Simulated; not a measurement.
# RhS2, a composed functional: a self-consistent calculation at fixed positions

Program: an electronic-structure code (development build), plane waves with its own PAW datasets. The cell is a known structure type with other elements put in, then strained and with its atoms displaced. It was generated, and needn't be a real material.

## Input

Lengths are in Å, energies in eV and positions fractional. Keys for the starting density, mixing and convergence are left out.

```yaml
crystal:
  lattice:
    - [1.691871, 2.962335, -0.004146]
    - [-1.720955, 2.979127, -0.009911]
    - [0.009478, -0.013343, 5.605822]
  atoms:
    - { symbol: Rh, position: [0.996232, 0.022, 0.987429] }
    - { symbol: S, position: [0.332667, 0.319276, 0.26311] }
    - { symbol: S, position: [0.67378, 0.679461, 0.737623] }
kpoints:
  mp_grid: { grid: [6, 6, 3], shift: [0.5, 0.0, 0.5] }
magnetization:
  spin_polarized: false
scf:
  occupations: { method: cold, width: 0.1476 }
  lower_state_search: "off"
hamiltonian:
  pseudopotentials: { kind: paw }
  xc:
    exchange: { pbe: { weight: 1.0, kappa: 1.195, mu: 0.1586 } }
    correlation: pbesol
basis:
  ecutwfc: 420
```

## Result

- Free energy: -8156.5978 eV per cell, -2718.8659 eV per atom (its zero depends on the PAW datasets)
- Energy extrapolated to zero smearing: -8156.5981 eV per cell
- Valence electrons: 29
- k-points at the start of the run: 54
- Spin: not polarised

Electrons near each atom are the smooth valence density's integral over a sphere (radii in Å: Rh 1.40, S 1.32). The spheres may overlap, only waves up to 11 Å⁻¹ are summed, and the values aren't ionic charges.

| Atom | Electrons |
|---|---|
| Rh 1 | 16.25 |
| S 2 | 5.13 |
| S 3 | 5.22 |

Long-wave Fourier components of the smooth valence density, as its integral over the cell times exp(-iG·r), in electrons:

| h k l | d, Å | Re | Im |
|---|---|---|---|
| 0 0 1 | 5.606 | 13.9 | 1.15 |
| 0 1 0 | 2.972 | 8.33 | -1.46 |
| 1 1 0 | 2.971 | 7.53 | -1.17 |
| 1 0 0 | 2.947 | 8.11 | 0.30 |
| 0 0 2 | 2.803 | 5.53 | 1.63 |
| 0 1 -1 | 2.631 | 12.8 | -2.03 |
| 1 1 -1 | 2.630 | 6.27 | -1.79 |
| 0 1 1 | 2.620 | 5.99 | -0.57 |
| 1 1 1 | 2.620 | 12.6 | -0.39 |
| 1 0 1 | 2.609 | 6.06 | 1.04 |
| 1 0 -1 | 2.608 | 12.8 | -0.58 |
| 0 1 -2 | 2.044 | 7.03 | -2.01 |
| 1 1 -2 | 2.043 | 7.86 | -1.88 |
| 1 1 2 | 2.034 | 7.52 | 0.29 |

This state isn't known to be the ground state.
